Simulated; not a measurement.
# Li4Pt2, a composed functional: a self-consistent calculation at fixed positions

Program: an electronic-structure code (development build), plane waves with its own PAW datasets. The cell is a known structure type with other elements put in, at an estimated volume, with no exact symmetry. It was generated, and needn't be a real material.

## Input

Lengths are in Å, energies in eV and positions fractional. Keys for the starting density, mixing and convergence are left out.

```yaml
crystal:
  lattice:
    - [4.22253808, 0.05851233, 0.05010994]
    - [-2.02891889, 3.77192812, 2.77951357]
    - [2.09227278, -3.65200453, 2.66532975]
  atoms:
    - { symbol: Li, position: [0.34623, 0.07197, 0.402018] }
    - { symbol: Li, position: [0.337692, 0.579963, 0.907795] }
    - { symbol: Li, position: [0.630606, 0.441832, 0.086197] }
    - { symbol: Li, position: [0.631133, 0.890585, 0.604416] }
    - { symbol: Pt, position: [0.031508, 0.009911, 0.975737] }
    - { symbol: Pt, position: [0.963312, 0.479618, 0.492968] }
kpoints:
  mp_grid: { grid: [5, 4, 4], shift: [0.0, 0.0, 0.0] }
magnetization:
  spin_polarized: false
scf:
  occupations: { method: fermi_dirac }
  lower_state_search: "off"
hamiltonian:
  pseudopotentials: { kind: paw }
  xc: { exchange: r2scan, correlation: pbesol }
basis:
  ecutwfc: 500
```

## Result

- Free energy: -25925.6136 eV per cell, -4320.9356 eV per atom (its zero depends on the PAW datasets)
- Energy extrapolated to zero smearing: -25925.5940 eV per cell
- Valence electrons: 48
- k-points at the start of the run: 42
- Spin: not polarised

Electrons near each atom are the smooth valence density's integral over a sphere (radii in Å: Li 1.40, Pt 1.40). The spheres may overlap, only waves up to 11 Å⁻¹ are summed, and the values aren't ionic charges.

| Atom | Electrons |
|---|---|
| Li 1 | 2.81 |
| Li 2 | 2.86 |
| Li 3 | 2.83 |
| Li 4 | 2.88 |
| Pt 5 | 17.00 |
| Pt 6 | 17.00 |

Long-wave Fourier components of the smooth valence density, as its integral over the cell times exp(-iG·r), in electrons:

| h k l | d, Å | Re | Im |
|---|---|---|---|
| 0 1 0 | 4.492 | -0.22 | -1.99 |
| 0 0 1 | 4.310 | 0.04 | 1.70 |
| 0 1 -1 | 3.737 | 21.9 | -1.71 |
| 1 0 0 | 3.718 | 20.2 | -0.04 |
| 1 -1 1 | 3.634 | 21.9 | 1.97 |
| 1 0 1 | 3.372 | 0.25 | -3.90 |
| 1 -1 0 | 3.299 | 0.36 | -2.74 |
| 0 1 1 | 2.720 | 12.6 | 2.42 |
| 1 1 0 | 2.566 | 0.10 | -6.11 |
| 1 -2 1 | 2.480 | -0.69 | 1.65 |
| 1 0 -1 | 2.466 | -0.27 | -4.59 |
| 1 -1 2 | 2.446 | 0.53 | -1.02 |
| 0 2 -1 | 2.304 | 0.96 | -3.74 |
| 0 2 0 | 2.246 | 18.4 | 1.02 |

This state isn't known to be the ground state.
